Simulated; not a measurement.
# La2GeMgO6, PBE: a self-consistent calculation at fixed positions

Program: an electronic-structure code (development build), plane waves with its own PAW datasets. The cell is strained, with displaced atoms. It was generated, and needn't be a real material.

## Input

Lengths are in Å, energies in eV and positions fractional. Keys for the starting density, mixing and convergence are left out.

```yaml
crystal:
  lattice:
    - [2.719149, 1.509547, 4.476098]
    - [-2.834562, 1.487534, 4.555577]
    - [-0.07677, -2.955169, 4.500827]
  atoms:
    - { symbol: La, position: [0.782274, 0.735885, 0.728459] }
    - { symbol: Ge, position: [0.404619, 0.51007, 0.561034] }
    - { symbol: Mg, position: [0.084372, 0.0016, 0.983979] }
    - { symbol: O, position: [0.673443, 0.222843, 0.813737] }
    - { symbol: O, position: [0.813235, 0.659926, 0.260988] }
    - { symbol: O, position: [0.264301, 0.833448, 0.66311] }
    - { symbol: O, position: [0.176173, 0.312272, 0.772217] }
    - { symbol: O, position: [0.696444, 0.267263, 0.345439] }
    - { symbol: O, position: [0.375281, 0.731201, 0.134769] }
    - { symbol: La, position: [0.265402, 0.268758, 0.213382] }
kpoints:
  mp_grid: { grid: [4, 4, 4], shift: [0.5, 0.0, 0.5] }
magnetization:
  spin_polarized: false
scf:
  occupations: { method: methfessel_paxton, width: 0.212 }
  lower_state_search: "off"
hamiltonian:
  pseudopotentials: { kind: paw }
  xc: pbe
basis:
  ecutwfc: 420
```

## Result

- Free energy: -22129.0319 eV per cell, -2212.9032 eV per atom (its zero depends on the PAW datasets)
- Energy extrapolated to zero smearing: -22129.0319 eV per cell
- Valence electrons: 82
- k-points at the start of the run: 32
- Spin: not polarised

Electrons near each atom are the smooth valence density's integral over a sphere (radii in Å: La 1.40, Ge 1.40, Mg 1.40, O 0.95). The spheres may overlap, only waves up to 11 Å⁻¹ are summed, and the values aren't ionic charges.

| Atom | Electrons |
|---|---|
| La 1 | 8.43 |
| Ge 2 | 15.29 |
| Mg 3 | 11.15 |
| O 4 | 5.74 |
| O 5 | 5.67 |
| O 6 | 5.79 |
| O 7 | 6.13 |
| O 8 | 5.74 |
| O 9 | 5.86 |
| La 10 | 8.50 |

Long-wave Fourier components of the smooth valence density, as its integral over the cell times exp(-iG·r), in electrons:

| h k l | d, Å | Re | Im |
|---|---|---|---|
| 1 1 1 | 4.509 | -7.24 | -4.89 |
| 0 1 0 | 4.473 | -7.00 | -0.47 |
| 1 0 0 | 4.436 | -5.62 | -9.54 |
| 0 0 1 | 4.222 | -1.38 | 5.92 |
| 0 1 1 | 3.914 | 14.4 | -0.06 |
| 1 0 1 | 3.807 | 15.0 | -1.26 |
| 1 1 0 | 3.731 | 11.8 | 0.23 |
| 1 2 1 | 2.781 | 15.8 | 4.05 |
| 1 -1 0 | 2.776 | 10.7 | -0.70 |
| 2 1 1 | 2.724 | 11.3 | -1.55 |
| 1 1 2 | 2.685 | 16.7 | -4.58 |
| 1 0 -1 | 2.627 | 6.00 | -1.64 |
| 0 1 -1 | 2.609 | 12.4 | -2.08 |
| 0 2 1 | 2.395 | -8.89 | 2.03 |

This state isn't known to be the ground state.
